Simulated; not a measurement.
# I2F6Tl2Sb2, r2SCAN: a self-consistent calculation at fixed positions

Program: an electronic-structure code (development build), plane waves with its own PAW datasets. The cell is a known structure type with other elements put in, at an estimated volume. It was generated, and needn't be a real material.

## Input

Lengths are in Å, energies in eV and positions fractional. Keys for the starting density, mixing and convergence are left out.

```yaml
crystal:
  lattice:
    - [7.632527, 0.0, 0.0]
    - [-1.040031, 4.272851, 0.0]
    - [-3.005742, -2.383059, 7.925667]
  atoms:
    - { symbol: I, position: [0.7687, 0.4343, 0.0704] }
    - { symbol: I, position: [0.2313, 0.5657, 0.9296] }
    - { symbol: F, position: [0.435, 0.403, 0.32] }
    - { symbol: F, position: [0.565, 0.597, 0.68] }
    - { symbol: Tl, position: [0.6864, 0.0097, 0.3447] }
    - { symbol: Tl, position: [0.3136, 0.9903, 0.6553] }
    - { symbol: Sb, position: [0.1626, 0.3091, 0.2099] }
    - { symbol: Sb, position: [0.8374, 0.6909, 0.7901] }
    - { symbol: F, position: [0.125, 0.306, 0.415] }
    - { symbol: F, position: [0.875, 0.694, 0.585] }
    - { symbol: F, position: [0.236, 0.764, 0.301] }
    - { symbol: F, position: [0.764, 0.236, 0.699] }
kpoints:
  mp_grid: { grid: [3, 5, 3], shift: [0.0, 0.0, 0.0] }
magnetization:
  spin_polarized: false
scf:
  occupations: { method: methfessel_paxton, width: 0.0206 }
  lower_state_search: "off"
hamiltonian:
  pseudopotentials: { kind: paw }
  xc: r2scan
basis:
  ecutwfc: 500
```

## Result

- Free energy: -55834.3512 eV per cell, -4652.8626 eV per atom (its zero depends on the PAW datasets)
- Energy extrapolated to zero smearing: -55834.3512 eV per cell
- Valence electrons: 132
- k-points at the start of the run: 23
- Spin: not polarised

Electrons near each atom are the smooth valence density's integral over a sphere (radii in Å: I 1.40, F 0.96, Tl 1.40, Sb 1.40). The spheres may overlap, only waves up to 11 Å⁻¹ are summed, and the values aren't ionic charges.

| Atom | Electrons |
|---|---|
| I 1 | 15.17 |
| I 2 | 15.17 |
| F 3 | 6.80 |
| F 4 | 6.80 |
| Tl 5 | 11.12 |
| Tl 6 | 11.12 |
| Sb 7 | 13.65 |
| Sb 8 | 13.65 |
| F 9 | 6.77 |
| F 10 | 6.77 |
| F 11 | 6.81 |
| F 12 | 6.81 |

Long-wave Fourier components of the smooth valence density, as its integral over the cell times exp(-iG·r), in electrons:

| h k l | d, Å | Re | Im |
|---|---|---|---|
| 0 0 1 | 7.926 | 0.26 | 0.00 |
| 1 0 0 | 6.789 | 6.86 | 0.00 |
| 1 0 -1 | 6.643 | 22.0 | 0.00 |
| 1 0 1 | 4.361 | -7.07 | 0.00 |
| 1 0 -2 | 4.246 | -8.68 | 0.00 |
| 0 1 -1 | 4.156 | 0.09 | 0.00 |
| 1 -1 0 | 4.147 | -2.52 | 0.00 |
| 0 1 0 | 4.092 | -26.1 | 0.00 |
| 0 0 2 | 3.963 | -20.7 | 0.00 |
| 1 -1 1 | 3.746 | 11.5 | 0.00 |
| 2 0 -1 | 3.707 | 8.85 | 0.00 |
| 1 -1 -1 | 3.607 | -29.2 | 0.00 |
| 2 0 0 | 3.394 | -44.5 | 0.00 |
| 0 1 -2 | 3.373 | -2.36 | 0.00 |

This state isn't known to be the ground state.
